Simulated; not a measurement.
# CoAs, PBE +U: a self-consistent calculation at fixed positions

Program: an electronic-structure code (development build), plane waves with its own PAW datasets. The cell is a known structure type with other elements put in, at an estimated volume. It was generated, and needn't be a real material.

## Input

Lengths are in Å, energies in eV and positions fractional. Keys for the starting density, mixing and convergence are left out.

```yaml
crystal:
  lattice:
    - [0.0, 2.68784197, 2.68784197]
    - [2.68784197, 0.0, 2.68784197]
    - [2.68784197, 2.68784197, 0.0]
  atoms:
    - { symbol: Co, position: [0.0, 0.0, 0.0], spin: 1.6 }
    - { symbol: As, position: [0.25, 0.25, 0.25] }
kpoints:
  mp_grid: { grid: [6, 6, 6], shift: [0.0, 0.0, 0.0] }
magnetization:
  spin_polarized: true
scf:
  occupations: { method: fermi_dirac }
hamiltonian:
  pseudopotentials: { kind: paw }
  xc: pbe
  hubbard:
    projectors: all-electron-ortho-atomic
    sites: [{ species: Co, l: d, u_eff: 4.62 }]
basis:
  ecutwfc: 420
```

## Result

- Free energy: -9979.2273 eV per cell, -4989.6136 eV per atom (its zero depends on the PAW datasets)
- Valence electrons: 32
- Spin: collinear
- Total spin moment of the cell: about 1.3 μB

Electrons near each atom are the smooth valence density's integral over a sphere (radii in Å: Co 1.39, As 1.40). The spheres may overlap, only waves up to 11 Å⁻¹ are summed, and the values aren't ionic charges. The spin moments are the program's own, from other spheres that don't overlap.

| Atom | Electrons | Spin moment, μB |
|---|---|---|
| Co 1 | 16.77 | 1.61 |
| As 2 | 14.24 | -0.20 |

Eigenvalues of the Hubbard occupation matrices (spin up; spin down):

- Co 1 3d: 0.92 0.94 0.94 0.96 0.97; 0.14 0.17 0.80 0.95 0.96

Long-wave Fourier components of the smooth valence density, as the integral over the cell of the density times exp(-iG·r), in electrons:

| h k l | d, Å | Re | Im |
|---|---|---|---|
| 0 0 1 | 3.104 | 12.8 | -10.3 |
| 0 1 0 | 3.104 | 12.8 | -10.3 |
| 1 0 0 | 3.104 | 12.8 | -10.2 |
| 1 1 1 | 3.104 | 12.8 | 10.2 |
| 0 1 1 | 2.688 | 2.57 | -0.04 |
| 1 0 1 | 2.688 | 2.57 | 0.00 |
| 1 1 0 | 2.688 | 2.57 | 0.00 |
| 0 1 -1 | 1.901 | 16.0 | 0.00 |
| 1 0 -1 | 1.901 | 15.9 | -0.01 |
| 1 1 2 | 1.901 | 15.9 | 0.01 |
| 1 2 1 | 1.901 | 15.9 | 0.01 |
| 1 -1 0 | 1.901 | 15.9 | -0.01 |
| 2 1 1 | 1.901 | 15.9 | 0.00 |
| 1 1 -1 | 1.621 | 7.80 | -5.61 |

This state isn't known to be the ground state.
